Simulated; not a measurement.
# Ag2Si2Eu, PBE: a self-consistent calculation at fixed positions

Program: an electronic-structure code (development build), plane waves with its own PAW datasets. The cell is strained, with displaced atoms. It was generated, and needn't be a real material.

## Input

Lengths are in Å, energies in eV and positions fractional. Keys for the starting density, mixing and convergence are left out.

```yaml
crystal:
  lattice:
    - [-0.042852, 4.347782, -0.041765]
    - [4.360208, -0.042852, 0.004157]
    - [2.153618, 2.203303, -5.243962]
  atoms:
    - { symbol: Ag, position: [0.794017, 0.260614, 0.486547] }
    - { symbol: Ag, position: [0.232403, 0.777275, 0.493794] }
    - { symbol: Si, position: [0.44959, 0.358818, 0.223498] }
    - { symbol: Si, position: [0.57856, 0.57684, 0.787348] }
    - { symbol: Eu, position: [0.014828, 0.987712, 0.009764] }
kpoints:
  mp_grid: { grid: [5, 5, 4], shift: [0.0, 0.0, 0.5] }
magnetization:
  spin_polarized: false
scf:
  occupations: { method: fermi_dirac }
  lower_state_search: "off"
hamiltonian:
  pseudopotentials: { kind: paw }
  xc: pbe
basis:
  ecutwfc: 420
```

## Result

- Free energy: -25214.2824 eV per cell, -5042.8565 eV per atom (its zero depends on the PAW datasets)
- Energy extrapolated to zero smearing: -25213.8447 eV per cell
- Valence electrons: 63
- k-points at the start of the run: 50
- Spin: not polarised

Electrons near each atom are the smooth valence density's integral over a sphere (radii in Å: Ag 1.40, Si 1.40, Eu 1.40). The spheres may overlap, only waves up to 11 Å⁻¹ are summed, and the values aren't ionic charges.

| Atom | Electrons |
|---|---|
| Ag 1 | 18.21 |
| Ag 2 | 18.22 |
| Si 3 | 3.50 |
| Si 4 | 3.36 |
| Eu 5 | 14.70 |

Long-wave Fourier components of the smooth valence density, as the integral over the cell of the density times exp(-iG·r), in electrons:

| h k l | d, Å | Re | Im |
|---|---|---|---|
| 0 0 1 | 5.224 | -18.1 | -2.91 |
| 1 0 1 | 4.041 | 4.45 | -1.46 |
| 0 1 0 | 4.026 | 10.4 | 0.10 |
| 0 1 1 | 4.021 | 6.63 | -0.21 |
| 1 0 0 | 3.986 | 13.9 | -1.26 |
| 1 -1 0 | 3.109 | -13.2 | -3.26 |
| 1 1 1 | 3.048 | -13.3 | 2.98 |
| 1 0 2 | 2.744 | 13.2 | -1.92 |
| 0 1 -1 | 2.723 | 8.63 | 1.50 |
| 0 1 2 | 2.719 | 11.7 | -0.30 |
| 1 0 -1 | 2.693 | 3.96 | 0.43 |
| 1 -1 1 | 2.689 | 30.7 | 0.27 |
| 1 -1 -1 | 2.654 | 31.1 | -1.65 |
| 1 1 2 | 2.647 | 30.9 | -2.97 |

This state isn't known to be the ground state. Spin polarisation was switched off, and a magnetic state may lie much lower.
